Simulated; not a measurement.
# Gd4Ni4, PBE: a self-consistent calculation at fixed positions

Program: an electronic-structure code (development build), plane waves with its own PAW datasets. The cell is a known structure type with other elements put in, at an estimated volume. It was generated, and needn't be a real material.

## Input

Lengths are in Å, energies in eV and positions fractional. Keys for the starting density, mixing and convergence are left out.

```yaml
crystal:
  lattice:
    - [5.32130408, 0.0, 0.0]
    - [0.0, 5.32130408, 0.0]
    - [0.0, 0.0, 7.52632417]
  atoms:
    - { symbol: Gd, position: [0.974, 0.033, 0.25], spin: 7.0 }
    - { symbol: Gd, position: [0.026, 0.967, 0.75], spin: 7.0 }
    - { symbol: Gd, position: [0.474, 0.467, 0.75], spin: 7.0 }
    - { symbol: Gd, position: [0.526, 0.533, 0.25], spin: 7.0 }
    - { symbol: Ni, position: [0.5, 0.0, 0.0], spin: 2.0 }
    - { symbol: Ni, position: [0.5, 0.0, 0.5], spin: 2.0 }
    - { symbol: Ni, position: [0.0, 0.5, 0.0], spin: 2.0 }
    - { symbol: Ni, position: [0.0, 0.5, 0.5], spin: 2.0 }
kpoints:
  mp_grid: { grid: [4, 4, 3], shift: [0.0, 0.0, 0.5] }
magnetization:
  spin_polarized: true
scf:
  occupations: { method: fermi_dirac, width: 0.0338 }
hamiltonian:
  pseudopotentials: { kind: paw }
  xc: pbe
basis:
  ecutwfc: 420
```

## Result

- Free energy: -60687.5777 eV per cell, -7585.9472 eV per atom (its zero depends on the PAW datasets)
- Energy extrapolated to zero smearing: -60687.5592 eV per cell
- Valence electrons: 144
- k-points at the start of the run: 18
- Spin: collinear
- Total spin moment of the cell: about 28.8 μB

Electrons near each atom are the smooth valence density's integral over a sphere (radii in Å: Gd 1.40, Ni 1.38). The spheres may overlap, only waves up to 11 Å⁻¹ are summed, and the values aren't ionic charges. The spin moments are the program's own, from other spheres that don't overlap.

| Atom | Electrons | Spin moment, μB |
|---|---|---|
| Gd 1 | 15.58 | 6.99 |
| Gd 2 | 15.58 | 6.99 |
| Gd 3 | 15.58 | 6.99 |
| Gd 4 | 15.58 | 6.99 |
| Ni 5 | 17.21 | -0.01 |
| Ni 6 | 17.21 | -0.01 |
| Ni 7 | 17.21 | -0.01 |
| Ni 8 | 17.21 | -0.01 |

Long-wave Fourier components of the smooth valence density, as its integral over the cell times exp(-iG·r), in electrons:

| h k l | d, Å | Re | Im |
|---|---|---|---|
| 1 0 1 | 4.345 | 8.67 | 0.00 |
| 1 0 -1 | 4.345 | -8.67 | 0.00 |
| 0 0 2 | 3.763 | 11.0 | 0.00 |
| 1 1 0 | 3.763 | -12.7 | 0.00 |
| 1 -1 0 | 3.763 | -12.7 | 0.00 |
| 1 1 1 | 3.366 | -9.21 | 0.00 |
| 1 1 -1 | 3.366 | 9.21 | 0.00 |
| 1 -1 1 | 3.366 | 9.21 | 0.00 |
| 1 -1 -1 | 3.366 | -9.21 | 0.00 |
| 1 1 2 | 2.661 | -86.9 | 0.00 |
| 1 1 -2 | 2.661 | -86.9 | 0.00 |
| 1 -1 2 | 2.661 | -86.9 | 0.00 |
| 1 -1 -2 | 2.661 | -86.9 | 0.00 |
| 0 2 0 | 2.661 | 84.9 | 0.00 |

This state isn't known to be the ground state.
